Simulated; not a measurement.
# O10Mo2V2, PBE: a self-consistent calculation at fixed positions

Program: an electronic-structure code (development build), plane waves with its own PAW datasets. The cell matches entry 1535988 of the Crystallography Open Database, at 1.027 times its volume per atom.

## Input

Lengths are in Å, energies in eV and positions fractional. Keys for the starting density, mixing and convergence are left out.

```yaml
crystal:
  lattice:
    - [6.667404, 0.0, 0.0]
    - [0.0, 6.667404, 0.0]
    - [0.0, 0.0, 4.303068]
  atoms:
    - { symbol: O, position: [0.25, 0.25, 0.2327] }
    - { symbol: O, position: [0.75, 0.75, 0.7673] }
    - { symbol: O, position: [0.7034, 0.4623, 0.2597] }
    - { symbol: O, position: [0.0377, 0.7034, 0.2597] }
    - { symbol: O, position: [0.7966, 0.0377, 0.2597] }
    - { symbol: O, position: [0.4623, 0.7966, 0.2597] }
    - { symbol: O, position: [0.2966, 0.5377, 0.7403] }
    - { symbol: O, position: [0.9623, 0.2966, 0.7403] }
    - { symbol: O, position: [0.2034, 0.9623, 0.7403] }
    - { symbol: O, position: [0.5377, 0.2034, 0.7403] }
    - { symbol: Mo, position: [0.25, 0.75, 0.5] }
    - { symbol: Mo, position: [0.75, 0.25, 0.5] }
    - { symbol: V, position: [0.25, 0.25, 0.8395] }
    - { symbol: V, position: [0.75, 0.75, 0.1605] }
kpoints:
  mp_grid: { grid: [3, 3, 4], shift: [0.5, 0.5, 0.0] }
magnetization:
  spin_polarized: false
scf:
  occupations: { method: fermi_dirac }
  lower_state_search: "off"
hamiltonian:
  pseudopotentials: { kind: paw }
  xc: pbe
basis:
  ecutwfc: 420
```

## Result

- Free energy: -21415.8319 eV per cell, -1529.7023 eV per atom (its zero depends on the PAW datasets)
- Energy extrapolated to zero smearing: -21415.7389 eV per cell
- Valence electrons: 114
- k-points at the start of the run: 9
- Spin: not polarised

Electrons near each atom are the smooth valence density's integral over a sphere (radii in Å: O 0.95, Mo 1.40, V 1.40). The spheres may overlap, only waves up to 11 Å⁻¹ are summed, and the values aren't ionic charges.

| Atom | Electrons |
|---|---|
| O 1 | 5.59 |
| O 2 | 5.59 |
| O 3 | 5.74 |
| O 4 | 5.74 |
| O 5 | 5.74 |
| O 6 | 5.74 |
| O 7 | 5.74 |
| O 8 | 5.74 |
| O 9 | 5.74 |
| O 10 | 5.74 |
| Mo 11 | 14.23 |
| Mo 12 | 14.23 |
| V 13 | 13.16 |
| V 14 | 13.16 |

Long-wave Fourier components of the smooth valence density, as its integral over the cell times exp(-iG·r), in electrons:

| h k l | d, Å | Re | Im |
|---|---|---|---|
| 1 1 0 | 4.715 | -0.94 | 0.00 |
| 1 -1 0 | 4.715 | 0.94 | 0.00 |
| 0 0 1 | 4.303 | -10.4 | 0.00 |
| 0 1 1 | 3.615 | 19.9 | 0.00 |
| 0 1 -1 | 3.615 | -19.9 | 0.00 |
| 1 0 1 | 3.615 | 19.9 | 0.00 |
| 1 0 -1 | 3.615 | -19.9 | 0.00 |
| 0 2 0 | 3.334 | -42.1 | 0.00 |
| 2 0 0 | 3.334 | -42.1 | 0.00 |
| 1 1 1 | 3.178 | -26.5 | 0.00 |
| 1 1 -1 | 3.178 | -26.5 | 0.00 |
| 1 -1 1 | 3.178 | 26.5 | 0.00 |
| 1 -1 -1 | 3.178 | 26.5 | 0.00 |
| 0 2 1 | 2.635 | 4.08 | 0.00 |

This state isn't known to be the ground state.
